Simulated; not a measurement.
# Y2H2Mo2N8, r2SCAN: a self-consistent calculation at fixed positions

Program: an electronic-structure code (development build), plane waves with its own PAW datasets. The cell is a known structure type with other elements put in, then strained and with its atoms displaced. It was generated, and needn't be a real material.

## Input

Lengths are in Å, energies in eV and positions fractional. Keys for the starting density, mixing and convergence are left out.

```yaml
crystal:
  lattice:
    - [4.865486, 3.487653, 0.017717]
    - [4.717812, -3.278843, -0.061464]
    - [1.915709, -0.030424, -6.195595]
  atoms:
    - { symbol: "Y", position: [0.203833, 0.233455, 0.89158] }
    - { symbol: "Y", position: [0.798091, 0.786641, 0.100758] }
    - { symbol: H, position: [0.025871, 0.982163, 0.234519] }
    - { symbol: H, position: [0.964595, 0.018107, 0.745135] }
    - { symbol: Mo, position: [0.351358, 0.376791, 0.27393] }
    - { symbol: Mo, position: [0.619211, 0.645198, 0.72869] }
    - { symbol: "N", position: [0.314174, 0.312482, 0.519875] }
    - { symbol: "N", position: [0.701394, 0.697739, 0.439942] }
    - { symbol: "N", position: [0.472579, 0.439275, 0.822155] }
    - { symbol: "N", position: [0.542151, 0.563394, 0.221718] }
    - { symbol: "N", position: [0.510471, 0.904317, 0.838793] }
    - { symbol: "N", position: [0.122523, 0.492132, 0.143174] }
    - { symbol: "N", position: [0.487862, 0.128216, 0.169809] }
    - { symbol: "N", position: [0.887944, 0.502631, 0.854656] }
kpoints:
  mp_grid: { grid: [3, 4, 3], shift: [0.0, 0.5, 0.5] }
magnetization:
  spin_polarized: false
scf:
  occupations: { method: gaussian, width: 0.0426 }
  lower_state_search: "off"
hamiltonian:
  pseudopotentials: { kind: paw }
  xc: r2scan
basis:
  ecutwfc: 500
```

## Result

- Free energy: -20750.7693 eV per cell, -1482.1978 eV per atom (its zero depends on the PAW datasets)
- Energy extrapolated to zero smearing: -20750.7646 eV per cell
- Valence electrons: 92
- k-points at the start of the run: 18
- Spin: not polarised

Electrons near each atom are the smooth valence density's integral over a sphere (radii in Å: Y 1.40, H 0.66, Mo 1.40, N 1.02). The spheres may overlap, only waves up to 11 Å⁻¹ are summed, and the values aren't ionic charges.

| Atom | Electrons |
|---|---|
| Y 1 | 9.33 |
| Y 2 | 9.32 |
| H 3 | 0.54 |
| H 4 | 0.52 |
| Mo 5 | 16.36 |
| Mo 6 | 15.12 |
| N 7 | 5.46 |
| N 8 | 4.85 |
| N 9 | 5.21 |
| N 10 | 4.88 |
| N 11 | 5.12 |
| N 12 | 5.28 |
| N 13 | 5.21 |
| N 14 | 4.99 |

Long-wave Fourier components of the smooth valence density, as its integral over the cell times exp(-iG·r), in electrons:

| h k l | d, Å | Re | Im |
|---|---|---|---|
| 0 0 1 | 6.186 | 15.1 | -1.26 |
| 1 0 0 | 5.565 | -22.5 | -1.06 |
| 0 1 0 | 5.312 | -23.8 | 0.12 |
| 1 1 0 | 4.567 | -27.1 | 1.93 |
| 1 0 1 | 4.521 | -2.71 | -0.27 |
| 0 1 1 | 4.480 | -3.46 | 1.08 |
| 1 1 1 | 4.351 | 17.2 | 1.12 |
| 1 0 -1 | 3.837 | 12.2 | 0.85 |
| 0 1 -1 | 3.693 | 7.40 | -1.62 |
| 1 -1 0 | 3.380 | 34.0 | 2.74 |
| 1 1 -1 | 3.239 | -28.8 | 0.20 |
| 0 0 2 | 3.093 | -18.4 | 3.44 |
| 1 1 2 | 3.016 | 1.22 | 0.55 |
| 1 -1 -1 | 2.996 | -3.29 | 1.61 |

This state isn't known to be the ground state.
